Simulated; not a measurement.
# V2F6, PBEsol +U: a self-consistent calculation at fixed positions

Program: an electronic-structure code (development build), plane waves with its own PAW datasets. The cell is a known structure type with other elements put in, at an estimated volume. It was generated, and needn't be a real material.

## Input

Lengths are in Å, energies in eV and positions fractional. Keys for the starting density, mixing and convergence are left out.

```yaml
crystal:
  lattice:
    - [3.86660436, 0.0, 0.0]
    - [0.0, 3.86660436, 0.0]
    - [0.0, 0.0, 7.73320872]
  symmetry: { detect: false, time_reversal: true }
  atoms:
    - { symbol: V, position: [0.0, 0.0, 0.0], spin: 2.0 }
    - { symbol: V, position: [0.0, 0.0, 0.5], spin: -2.0 }
    - { symbol: F, position: [0.5, 0.0, 0.0] }
    - { symbol: F, position: [0.5, 0.0, 0.5] }
    - { symbol: F, position: [0.0, 0.5, 0.0] }
    - { symbol: F, position: [0.0, 0.5, 0.5] }
    - { symbol: F, position: [0.0, 0.0, 0.25] }
    - { symbol: F, position: [0.0, 0.0, 0.75] }
kpoints:
  mp_grid: { grid: [5, 5, 3], shift: [0.0, 0.0, 0.0] }
magnetization:
  spin_polarized: true
scf:
  occupations: { method: fermi_dirac, width: 0.0111 }
hamiltonian:
  pseudopotentials: { kind: paw }
  xc: pbesol
  hubbard:
    projectors: all-electron-ortho-atomic
    sites: [{ species: V, l: d, u_eff: 4.74 }]
basis:
  ecutwfc: 420
```

## Result

- Free energy: -10574.0915 eV per cell, -1321.7614 eV per atom (its zero depends on the PAW datasets)
- Energy extrapolated to zero smearing: -10574.0915 eV per cell
- Valence electrons: 68
- k-points at the start of the run: 38
- Spin: collinear
- Total spin moment of the cell: about 0.0 μB

Electrons near each atom are the smooth valence density's integral over a sphere (radii in Å: V 1.40, F 0.96). The spheres may overlap, only waves up to 11 Å⁻¹ are summed, and the values aren't ionic charges. The spin moments are the program's own, from other spheres that don't overlap.

| Atom | Electrons | Spin moment, μB |
|---|---|---|
| V 1 | 12.84 | 1.53 |
| V 2 | 12.84 | -1.53 |
| F 3 | 6.77 | 0.01 |
| F 4 | 6.77 | -0.01 |
| F 5 | 6.77 | 0.01 |
| F 6 | 6.77 | -0.01 |
| F 7 | 6.77 | 0.00 |
| F 8 | 6.77 | 0.00 |

Long-wave Fourier components of the smooth valence density, as the integral over the cell of the density times exp(-iG·r), in electrons:

| h k l | d, Å | Re | Im |
|---|---|---|---|
| 0 0 2 | 3.867 | 30.9 | 0.00 |
| 0 1 0 | 3.867 | 30.9 | 0.00 |
| 1 0 0 | 3.867 | 30.9 | 0.00 |
| 1 0 1 | 3.458 | -0.06 | 0.00 |
| 1 0 -1 | 3.458 | 0.06 | 0.00 |
| 0 1 2 | 2.734 | 4.92 | 0.00 |
| 0 1 -2 | 2.734 | 4.69 | 0.00 |
| 1 0 2 | 2.734 | 4.80 | 0.00 |
| 1 0 -2 | 2.734 | 4.80 | 0.00 |
| 1 1 0 | 2.734 | 4.80 | 0.00 |
| 1 -1 0 | 2.734 | 4.80 | 0.00 |
| 1 1 1 | 2.578 | -0.11 | 0.00 |
| 1 1 -1 | 2.578 | -0.07 | 0.00 |
| 1 -1 1 | 2.578 | 0.07 | 0.00 |

This state isn't known to be the ground state.
